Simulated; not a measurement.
# Ba2Ti2O6, r2SCAN +U: a self-consistent calculation at fixed positions

Program: an electronic-structure code (development build), plane waves with its own PAW datasets. The cell matches entry 9014756 of the Crystallography Open Database, at 1.045 times its volume per atom.

## Input

Lengths are in Å, energies in eV and positions fractional. Keys for the starting density, mixing and convergence are left out.

```yaml
crystal:
  lattice:
    - [8.12726695, 0.0, 0.0]
    - [0.01049374, 4.06362333, 0.0]
    - [0.01049374, 0.01047344, 4.06360303]
  atoms:
    - { symbol: Ba, position: [0.0, 0.0, 0.0] }
    - { symbol: Ba, position: [0.5, 0.0, 0.0] }
    - { symbol: Ti, position: [0.243, 0.486, 0.486] }
    - { symbol: Ti, position: [0.743, 0.486, 0.486] }
    - { symbol: O, position: [0.2542, 0.5084, 0.0185] }
    - { symbol: O, position: [0.7542, 0.5084, 0.0185] }
    - { symbol: O, position: [0.00925, 0.5084, 0.5084] }
    - { symbol: O, position: [0.50925, 0.5084, 0.5084] }
    - { symbol: O, position: [0.2542, 0.0185, 0.5084] }
    - { symbol: O, position: [0.7542, 0.0185, 0.5084] }
kpoints:
  mp_grid: { grid: [3, 5, 5], shift: [0.5, 0.5, 0.5] }
magnetization:
  spin_polarized: false
scf:
  occupations: { method: fermi_dirac }
hamiltonian:
  pseudopotentials: { kind: paw }
  xc: r2scan
  hubbard:
    projectors: all-electron-ortho-atomic
    sites:
      - { species: Ti, l: d, u_eff: 1.04 }
      - { species: O, l: p, u_eff: 6.9 }
basis:
  ecutwfc: 500
```

## Result

- Free energy: -20351.4776 eV per cell, -2035.1478 eV per atom (its zero depends on the PAW datasets)
- Energy extrapolated to zero smearing: -20351.4776 eV per cell
- Valence electrons: 80
- k-points at the start of the run: 24
- Spin: not polarised

Electrons near each atom are the smooth valence density's integral over a sphere (radii in Å: Ba 1.40, Ti 1.40, O 0.95). The spheres may overlap, only waves up to 11 Å⁻¹ are summed, and the values aren't ionic charges.

| Atom | Electrons |
|---|---|
| Ba 1 | 7.38 |
| Ba 2 | 7.38 |
| Ti 3 | 11.43 |
| Ti 4 | 11.43 |
| O 5 | 5.82 |
| O 6 | 5.82 |
| O 7 | 5.82 |
| O 8 | 5.82 |
| O 9 | 5.82 |
| O 10 | 5.82 |

Eigenvalues of the Hubbard occupation matrices (for one spin):

- Ti 3 3d: 0.14 0.14 0.14 0.28 0.28
- Ti 4 3d: 0.14 0.14 0.14 0.28 0.28
- O 5 2p: 0.82 0.90 0.90
- O 6 2p: 0.82 0.90 0.90
- O 7 2p: 0.82 0.90 0.90
- O 8 2p: 0.82 0.90 0.90
- O 9 2p: 0.82 0.90 0.90
- O 10 2p: 0.82 0.90 0.90

Long-wave Fourier components of the smooth valence density, as its integral over the cell times exp(-iG·r), in electrons:

| h k l | d, Å | Re | Im |
|---|---|---|---|
| 2 0 0 | 4.064 | -16.9 | -1.64 |
| 0 0 1 | 4.064 | -16.9 | -1.64 |
| 0 1 0 | 4.064 | -16.9 | -1.64 |
| 0 1 1 | 2.877 | 10.8 | 4.54 |
| 2 0 1 | 2.877 | 10.8 | 4.54 |
| 2 1 0 | 2.877 | 10.8 | 4.54 |
| 2 0 -1 | 2.870 | 10.8 | 0.00 |
| 2 -1 0 | 2.870 | 10.8 | 0.00 |
| 0 1 -1 | 2.870 | 10.8 | 0.00 |
| 2 1 1 | 2.352 | 15.0 | -8.07 |
| 2 -1 -1 | 2.344 | 15.0 | 2.70 |
| 2 1 -1 | 2.344 | 15.0 | -2.70 |
| 2 -1 1 | 2.344 | 15.0 | -2.70 |
| 4 0 0 | 2.032 | 30.2 | -1.16 |

This state isn't known to be the ground state.
